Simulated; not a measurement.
# Pt3BPr, PBE: a self-consistent calculation at fixed positions

Program: an electronic-structure code (development build), plane waves with its own PAW datasets. The cell is a crystal's, with a point defect. It was generated, and needn't be a real material.

## Input

Lengths are in Å, energies in eV and positions fractional. Keys for the starting density, mixing and convergence are left out.

```yaml
crystal:
  lattice:
    - [4.093295, -0.068293, 0.010966]
    - [-0.068293, 4.020454, 0.054672]
    - [0.013876, 0.069179, 5.17073]
  atoms:
    - { symbol: Pt, position: [0.471251, 0.529779, 0.107269] }
    - { symbol: B, position: [0.4966, 0.502269, 0.658141] }
    - { symbol: Pt, position: [0.029875, 0.502607, 0.484842] }
    - { symbol: Pt, position: [0.508494, 0.02108, 0.517464] }
    - { symbol: Pr, position: [0.997981, 0.028914, 0.986863] }
kpoints:
  mp_grid: { grid: [5, 5, 4], shift: [0.0, 0.5, 0.0] }
magnetization:
  spin_polarized: false
scf:
  occupations: { method: cold, width: 0.069 }
  lower_state_search: "off"
hamiltonian:
  pseudopotentials: { kind: paw }
  xc: pbe
basis:
  ecutwfc: 420
```

## Result

- Free energy: -44662.6967 eV per cell, -8932.5393 eV per atom (its zero depends on the PAW datasets)
- Energy extrapolated to zero smearing: -44662.6949 eV per cell
- Valence electrons: 70
- k-points at the start of the run: 51
- Spin: not polarised

Electrons near each atom are the smooth valence density's integral over a sphere (radii in Å: Pt 1.40, B 1.15, Pr 1.40). The spheres may overlap, only waves up to 11 Å⁻¹ are summed, and the values aren't ionic charges.

| Atom | Electrons |
|---|---|
| Pt 1 | 17.10 |
| B 2 | 3.02 |
| Pt 3 | 17.11 |
| Pt 4 | 17.13 |
| Pr 5 | 10.45 |

Long-wave Fourier components of the smooth valence density, as its integral over the cell times exp(-iG·r), in electrons:

| h k l | d, Å | Re | Im |
|---|---|---|---|
| 0 0 1 | 5.169 | -9.93 | -6.43 |
| 1 0 0 | 4.091 | -7.56 | -4.21 |
| 0 1 0 | 4.018 | -7.52 | -0.45 |
| 1 0 1 | 3.218 | -3.45 | 3.95 |
| 0 1 1 | 3.215 | -0.42 | 10.6 |
| 1 0 -1 | 3.199 | -0.36 | -3.93 |
| 0 1 -1 | 3.131 | -3.62 | -6.59 |
| 1 -1 0 | 2.916 | -4.57 | 5.86 |
| 1 1 0 | 2.820 | -3.63 | 3.08 |
| 0 0 2 | 2.585 | 24.1 | -9.58 |
| 1 -1 -1 | 2.557 | 26.1 | 6.83 |
| 1 -1 1 | 2.523 | 30.0 | -1.74 |
| 1 1 1 | 2.500 | 27.8 | -8.74 |
| 1 1 -1 | 2.451 | 27.0 | 0.39 |

This state isn't known to be the ground state.
